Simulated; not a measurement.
# Lu4Sr4Al2, PBE: a self-consistent calculation at fixed positions

Program: an electronic-structure code (development build), plane waves with its own PAW datasets. The cell is a crystal's, with a point defect. It was generated, and needn't be a real material.

## Input

Lengths are in Å, energies in eV and positions fractional. Keys for the starting density, mixing and convergence are left out.

```yaml
crystal:
  lattice:
    - [-5.569417, -0.009275, 3.135175]
    - [5.629667, -0.006788, 3.238997]
    - [0.031985, 8.172801, 3.166378]
  atoms:
    - { symbol: Lu, position: [0.311623, 0.638824, 0.106811] }
    - { symbol: Sr, position: [0.701918, 0.369176, 0.92502] }
    - { symbol: Sr, position: [0.361071, 0.544077, 0.606245] }
    - { symbol: Sr, position: [0.147882, 0.979848, 0.398332] }
    - { symbol: Lu, position: [0.74238, 0.068205, 0.236334] }
    - { symbol: Lu, position: [0.328587, 0.006991, 0.752611] }
    - { symbol: Lu, position: [0.819241, 0.987492, 0.734763] }
    - { symbol: Sr, position: [0.749535, 0.570764, 0.249994] }
    - { symbol: Al, position: [0.994323, 0.0024, 0.017742] }
    - { symbol: Al, position: [0.740012, 0.246388, 0.510106] }
kpoints:
  mp_grid: { grid: [4, 4, 3], shift: [0.0, 0.0, 0.0] }
magnetization:
  spin_polarized: false
scf:
  occupations: { method: fermi_dirac }
  lower_state_search: "off"
hamiltonian:
  pseudopotentials: { kind: paw }
  xc: pbe
basis:
  ecutwfc: 420
```

## Result

- Free energy: -74175.9562 eV per cell, -7417.5956 eV per atom (its zero depends on the PAW datasets)
- Energy extrapolated to zero smearing: -74175.7624 eV per cell
- Valence electrons: 146
- k-points at the start of the run: 26
- Spin: not polarised

Electrons near each atom are the smooth valence density's integral over a sphere (radii in Å: Lu 1.40, Sr 1.40, Al 1.40). The spheres may overlap, only waves up to 11 Å⁻¹ are summed, and the values aren't ionic charges.

| Atom | Electrons |
|---|---|
| Lu 1 | 22.76 |
| Sr 2 | 8.12 |
| Sr 3 | 8.10 |
| Sr 4 | 8.11 |
| Lu 5 | 23.12 |
| Lu 6 | 23.07 |
| Lu 7 | 23.04 |
| Sr 8 | 8.38 |
| Al 9 | 2.25 |
| Al 10 | 2.27 |

Long-wave Fourier components of the smooth valence density, as its integral over the cell times exp(-iG·r), in electrons:

| h k l | d, Å | Re | Im |
|---|---|---|---|
| 0 0 1 | 8.181 | 12.4 | 4.14 |
| 1 -1 0 | 5.599 | -12.7 | 25.1 |
| 0 1 0 | 5.292 | 39.6 | 7.09 |
| 0 1 1 | 5.278 | -8.17 | 34.3 |
| 1 0 0 | 5.216 | -11.1 | 7.07 |
| 1 0 1 | 5.202 | 5.43 | -4.20 |
| 1 -1 -1 | 4.622 | -34.0 | -2.87 |
| 1 -1 1 | 4.619 | 5.45 | 20.3 |
| 0 0 2 | 4.090 | -51.4 | -21.5 |
| 0 1 -1 | 3.910 | -17.2 | -19.0 |
| 0 1 2 | 3.894 | -36.7 | 18.7 |
| 1 0 -1 | 3.880 | -18.0 | -2.00 |
| 1 0 2 | 3.862 | -13.9 | -16.4 |
| 1 -1 -2 | 3.304 | -31.2 | -15.5 |

This state isn't known to be the ground state.
